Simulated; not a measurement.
# Tl6Se12Al6, r2SCAN: a self-consistent calculation at fixed positions

Program: an electronic-structure code (development build), plane waves with its own PAW datasets. The cell is a slab in vacuum. It was generated, and needn't be a real material.

## Input

Lengths are in Å, energies in eV and positions fractional. Keys for the starting density, mixing and convergence are left out.

```yaml
crystal:
  lattice:
    - [10.226096, 0.0, 0.0]
    - [1.124438, -6.618225, 0.0]
    - [0.0, 0.0, 24.9013689]
  atoms:
    - { symbol: Tl, position: [0.880951, 0.62027, 0.34628444] }
    - { symbol: Tl, position: [0.448361, 0.220825, 0.46515237] }
    - { symbol: Tl, position: [0.99707, 0.79161, 0.59625879] }
    - { symbol: Tl, position: [0.662809, 0.927378, 0.40776121] }
    - { symbol: Tl, position: [0.221749, 0.540881, 0.5274104] }
    - { symbol: Tl, position: [0.758845, 0.074022, 0.6542956] }
    - { symbol: Se, position: [0.352177, 0.029414, 0.35118806] }
    - { symbol: Se, position: [0.908524, 0.614652, 0.47181972] }
    - { symbol: Se, position: [0.463761, 0.158933, 0.61059696] }
    - { symbol: Se, position: [0.945897, 0.097651, 0.37402991] }
    - { symbol: Se, position: [0.49097, 0.697837, 0.49807792] }
    - { symbol: Se, position: [0.02907, 0.27413, 0.63058675] }
    - { symbol: Se, position: [0.182968, 0.566585, 0.39695925] }
    - { symbol: Se, position: [0.757491, 0.127986, 0.52510426] }
    - { symbol: Se, position: [0.310606, 0.70058, 0.64304309] }
    - { symbol: Se, position: [0.597689, 0.456117, 0.37701058] }
    - { symbol: Se, position: [0.168613, 0.042177, 0.49924499] }
    - { symbol: Se, position: [0.717874, 0.59375, 0.62583099] }
    - { symbol: Al, position: [0.389373, 0.667161, 0.3413467] }
    - { symbol: Al, position: [0.936736, 0.227498, 0.47303928] }
    - { symbol: Al, position: [0.504437, 0.811414, 0.59941006] }
    - { symbol: Al, position: [0.153604, 0.939399, 0.40766498] }
    - { symbol: Al, position: [0.722763, 0.49792, 0.54488671] }
    - { symbol: Al, position: [0.28063, 0.105921, 0.6586533] }
kpoints:
  mp_grid: { grid: [2, 3, 1], shift: [0.5, 0.5, 0.0] }
magnetization:
  spin_polarized: false
scf:
  occupations: { method: fermi_dirac }
  lower_state_search: "off"
hamiltonian:
  pseudopotentials: { kind: paw }
  xc: r2scan
efield:
  axis: 3
  dipole_correction: true
  amplitude: 0.017
basis:
  ecutwfc: 500
```

## Result

- Free energy: -137744.6171 eV per cell, -5739.3590 eV per atom (its zero depends on the PAW datasets)
- Energy extrapolated to zero smearing: -137744.6106 eV per cell
- Valence electrons: 288
- k-points at the start of the run: 3
- Spin: not polarised

Electrons near each atom are the smooth valence density's integral over a sphere (radii in Å: Tl 1.40, Se 1.40, Al 1.40). The spheres may overlap, only waves up to 11 Å⁻¹ are summed, and the values aren't ionic charges.

| Atom | Electrons |
|---|---|
| Tl 1 | 11.14 |
| Tl 2 | 11.18 |
| Tl 3 | 11.15 |
| Tl 4 | 11.17 |
| Tl 5 | 11.18 |
| Tl 6 | 11.16 |
| Se 7 | 15.00 |
| Se 8 | 14.96 |
| Se 9 | 15.19 |
| Se 10 | 15.06 |
| Se 11 | 14.94 |
| Se 12 | 14.83 |
| Se 13 | 14.98 |
| Se 14 | 15.08 |
| Se 15 | 14.97 |
| Se 16 | 14.91 |
| Se 17 | 15.07 |
| Se 18 | 15.23 |
| Al 19 | 1.80 |
| Al 20 | 1.94 |
| Al 21 | 2.12 |
| Al 22 | 2.13 |
| Al 23 | 2.19 |
| Al 24 | 1.79 |

Long-wave Fourier components of the smooth valence density, as its integral over the cell times exp(-iG·r), in electrons:

| h k l | d, Å | Re | Im |
|---|---|---|---|
| 0 0 1 | 24.901 | -227 | 0.28 |
| 0 0 2 | 12.451 | 86.6 | 0.82 |
| 1 0 0 | 10.082 | 0.65 | 3.94 |
| 1 0 1 | 9.345 | -2.34 | -1.99 |
| 1 0 -1 | 9.345 | 2.01 | -1.74 |
| 0 0 3 | 8.300 | 38.2 | -3.70 |
| 1 0 2 | 7.835 | 1.17 | -3.35 |
| 1 0 -2 | 7.835 | -3.24 | -2.80 |
| 0 1 0 | 6.618 | 3.83 | 6.46 |
| 1 0 3 | 6.408 | 2.13 | 9.17 |
| 1 0 -3 | 6.408 | 2.47 | 6.60 |
| 0 1 1 | 6.396 | 1.30 | -3.50 |
| 0 1 -1 | 6.396 | -5.09 | -7.51 |
| 0 0 4 | 6.225 | -76.9 | 7.29 |

This state isn't known to be the ground state.
